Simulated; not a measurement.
# Se4Tl2Fe2, r2SCAN with spin-orbit coupling: a self-consistent calculation at fixed positions

Program: an electronic-structure code (development build), plane waves with its own PAW datasets. The cell is strained, with displaced atoms. It was generated, and needn't be a real material.

## Input

Lengths are in Å, energies in eV and positions fractional. Keys for the starting density, mixing and convergence are left out.

```yaml
crystal:
  lattice:
    - [0.023765, 5.569445, -0.052234]
    - [6.037834, -2.758808, 0.034199]
    - [3.383218, 0.07417, -6.48818]
  atoms:
    - { symbol: Se, position: [0.540732, 0.068163, 0.702647] }
    - { symbol: Se, position: [0.47402, 0.937029, 0.279909] }
    - { symbol: Tl, position: [0.167251, 0.362468, 0.37474] }
    - { symbol: Tl, position: [0.831078, 0.650618, 0.633766] }
    - { symbol: Fe, position: [0.244887, 0.006789, 0.998673], spin: 4, spin_axis: [0.46234, 0.01014, -0.88665] }
    - { symbol: Fe, position: [0.748063, 0.006689, 0.999121], spin: -4, spin_axis: [0.46234, 0.01014, -0.88665] }
    - { symbol: Se, position: [0.175014, 0.36263, 0.912206] }
    - { symbol: Se, position: [0.828757, 0.648218, 0.080193] }
kpoints:
  mp_grid: { grid: [4, 4, 3], shift: [0.5, 0.0, 0.5] }
magnetization:
  noncollinear: true
  spin_orbit: true
scf:
  occupations: { method: fermi_dirac }
hamiltonian:
  pseudopotentials: { kind: paw_fr }
  xc: r2scan
basis:
  ecutwfc: 500
```

## Result

- Free energy: -53723.4774 eV per cell, -6715.4347 eV per atom (its zero depends on the PAW datasets)
- Energy extrapolated to zero smearing: -53723.4753 eV per cell
- Valence electrons: 122
- k-points at the start of the run: 48
- Spin: spinor wavefunctions
- Total spin moment of the cell: about (0.0, 0.0, 0.0) μB

Electrons near each atom are the smooth valence density's integral over a sphere (radii in Å: Se 1.40, Tl 1.40, Fe 1.40). The spheres may overlap, only waves up to 11 Å⁻¹ are summed, and the values aren't ionic charges. The spin moments are the program's own, under a smooth weight round each atom that overlaps its neighbours', so an atom can show some of a neighbour's spin and they needn't add up to the total.

| Atom | Electrons | Spin moment (x, y, z), μB |
|---|---|---|
| Se 1 | 15.00 | 0.00, 0.00, 0.01 |
| Se 2 | 15.09 | -0.01, 0.00, 0.03 |
| Tl 3 | 11.13 | 0.00, 0.00, 0.00 |
| Tl 4 | 11.12 | 0.00, 0.00, 0.00 |
| Fe 5 | 15.45 | 1.50, 0.03, -2.87 |
| Fe 6 | 15.52 | -1.49, -0.03, 2.85 |
| Se 7 | 15.06 | 0.00, 0.00, 0.00 |
| Se 8 | 15.05 | 0.01, 0.00, -0.02 |

Long-wave Fourier components of the smooth valence density, as the integral over the cell of the density times exp(-iG·r), in electrons:

| h k l | d, Å | Re | Im |
|---|---|---|---|
| 0 0 1 | 6.492 | 32.3 | 0.83 |
| 0 1 1 | 5.593 | 26.0 | -0.54 |
| 0 1 0 | 5.368 | 23.6 | -0.50 |
| 1 -1 0 | 4.945 | -7.95 | 1.42 |
| 1 0 0 | 4.941 | -3.99 | 1.15 |
| 1 0 1 | 4.453 | 5.38 | 0.67 |
| 1 -1 -1 | 4.368 | 5.25 | -1.35 |
| 0 1 2 | 3.611 | 23.0 | -4.11 |
| 1 -1 1 | 3.608 | 14.7 | 0.30 |
| 1 0 -1 | 3.559 | 14.3 | -0.88 |
| 0 1 -1 | 3.432 | 3.51 | 0.89 |
| 1 1 1 | 3.272 | -18.1 | -0.18 |
| 0 0 2 | 3.246 | 13.8 | -1.34 |
| 1 -2 -1 | 3.240 | -17.5 | 1.34 |

This state isn't known to be the ground state.
